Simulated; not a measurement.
# Sn2Lu2Ag2, r2SCAN with spin-orbit coupling: a self-consistent calculation at fixed positions

Program: an electronic-structure code (development build), plane waves with its own PAW datasets. The cell is strained, with displaced atoms. It was generated, and needn't be a real material.

## Input

Lengths are in Å, energies in eV and positions fractional. Keys for the starting density, mixing and convergence are left out.

```yaml
crystal:
  lattice:
    - [4.629236, 0.019022, -0.01686]
    - [-2.298145, 3.951256, 0.024211]
    - [-0.026306, 0.028433, 7.106506]
  atoms:
    - { symbol: Sn, position: [0.340065, 0.679905, 0.27061] }
    - { symbol: Sn, position: [0.675179, 0.365522, 0.784893] }
    - { symbol: Lu, position: [0.981384, 0.002069, 0.986302] }
    - { symbol: Lu, position: [0.014372, 0.016264, 0.481614] }
    - { symbol: Ag, position: [0.362652, 0.654713, 0.675849] }
    - { symbol: Ag, position: [0.689562, 0.356248, 0.196196] }
kpoints:
  mp_grid: { grid: [5, 5, 3], shift: [0.5, 0.0, 0.0] }
magnetization:
  noncollinear: true
  spin_orbit: true
scf:
  occupations: { method: cold, width: 0.1089 }
hamiltonian:
  pseudopotentials: { kind: paw_fr }
  xc: r2scan
basis:
  ecutwfc: 500
```

## Result

- Free energy: -56689.9879 eV per cell, -9448.3313 eV per atom (its zero depends on the PAW datasets)
- Energy extrapolated to zero smearing: -56689.9876 eV per cell
- Valence electrons: 116
- k-points at the start of the run: 38
- Spin: spinor wavefunctions, with every site's spin moment under 0.01 μB

Electrons near each atom are the smooth valence density's integral over a sphere (radii in Å: Sn 1.40, Lu 1.40, Ag 1.40). The spheres may overlap, only waves up to 11 Å⁻¹ are summed, and the values aren't ionic charges.

| Atom | Electrons |
|---|---|
| Sn 1 | 12.51 |
| Sn 2 | 12.52 |
| Lu 3 | 22.84 |
| Lu 4 | 22.83 |
| Ag 5 | 18.31 |
| Ag 6 | 18.30 |

Long-wave Fourier components of the smooth valence density, as the integral over the cell of the density times exp(-iG·r), in electrons:

| h k l | d, Å | Re | Im |
|---|---|---|---|
| 0 0 1 | 7.106 | -0.89 | -1.73 |
| 1 0 0 | 4.011 | 14.0 | 3.56 |
| 1 -1 0 | 3.982 | 18.8 | 3.41 |
| 0 1 0 | 3.961 | 10.6 | -0.08 |
| 0 0 2 | 3.553 | -0.26 | -6.23 |
| 1 0 -1 | 3.497 | -3.39 | 18.7 |
| 1 0 1 | 3.490 | 7.62 | 12.8 |
| 1 -1 -1 | 3.489 | 6.57 | -15.2 |
| 0 1 1 | 3.471 | -5.77 | -11.2 |
| 1 -1 1 | 3.459 | -8.32 | -6.40 |
| 0 1 -1 | 3.448 | 5.75 | -8.22 |
| 1 -1 -2 | 2.665 | 39.8 | -6.61 |
| 1 0 -2 | 2.663 | 47.0 | -15.2 |
| 1 0 2 | 2.657 | 43.9 | 9.93 |

This state isn't known to be the ground state.
